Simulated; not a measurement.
# CaCrO2, HSE06: a self-consistent calculation at fixed positions

Program: an electronic-structure code (development build), plane waves with its own PAW datasets. The cell is a known structure type with other elements put in, at an estimated volume. It was generated, and needn't be a real material.

## Input

Lengths are in Å, energies in eV and positions fractional. Keys for the starting density, mixing and convergence are left out.

```yaml
crystal:
  lattice:
    - [3.88866359, 0.0, 0.0]
    - [0.0, 3.88866359, 0.0]
    - [0.0, 0.0, 3.35249682]
  atoms:
    - { symbol: Ca, position: [0.5, 0.5, 0.5] }
    - { symbol: Cr, position: [0.0, 0.0, 0.0], spin: 3.0 }
    - { symbol: O, position: [0.5, 0.0, 0.0] }
    - { symbol: O, position: [0.0, 0.5, 0.0] }
kpoints:
  mp_grid: { grid: [3, 3, 3], shift: [0, 0, 0] }
magnetization:
  spin_polarized: true
scf:
  occupations: { method: cold, width: 0.0119 }
hamiltonian:
  pseudopotentials: { kind: paw }
  xc: hse06
basis:
  ecutwfc: 420
```

## Result

The hybrid ran on the mesh above. Its free energy and density were then corrected to a 5×5×5 mesh, by adding the change that a PBE run showed between the two meshes.

- Free energy: -6333.2553 eV per cell, -1583.3138 eV per atom (its zero depends on the PAW datasets)
- Valence electrons: 36
- k-points at the start of the run: 6
- Spin: collinear
- Total spin moment of the cell: about 3.7 μB

Electrons near each atom are the smooth valence density's integral over a sphere (radii in Å: Ca 1.40, Cr 1.40, O 0.95). The spheres may overlap, only waves up to 11 Å⁻¹ are summed, and the values aren't ionic charges. The spin moments are the program's own, from other spheres that don't overlap.

| Atom | Electrons | Spin moment, μB |
|---|---|---|
| Ca 1 | 8.46 | 0.02 |
| Cr 2 | 13.96 | 2.82 |
| O 3 | 5.78 | 0.05 |
| O 4 | 5.78 | 0.05 |

Long-wave Fourier components of the smooth valence density, as its integral over the cell times exp(-iG·r), in electrons:

| h k l | d, Å | Re | Im |
|---|---|---|---|
| 0 1 0 | 3.889 | 3.93 | 0.00 |
| 1 0 0 | 3.889 | 3.93 | 0.00 |
| 0 0 1 | 3.353 | 13.7 | 0.00 |
| 1 1 0 | 2.750 | 5.44 | 0.00 |
| 1 -1 0 | 2.750 | 5.44 | 0.00 |
| 0 1 1 | 2.539 | 13.1 | 0.00 |
| 0 1 -1 | 2.539 | 13.1 | 0.00 |
| 1 0 1 | 2.539 | 13.1 | 0.00 |
| 1 0 -1 | 2.539 | 13.1 | 0.00 |
| 1 1 1 | 2.126 | -3.37 | 0.00 |
| 1 1 -1 | 2.126 | -3.37 | 0.00 |
| 1 -1 1 | 2.126 | -3.37 | 0.00 |
| 1 -1 -1 | 2.126 | -3.37 | 0.00 |
| 0 2 0 | 1.944 | 15.7 | 0.00 |

This state isn't known to be the ground state. A hybrid can settle in a wrong state on a partly filled d or f shell, so these values are doubtful.
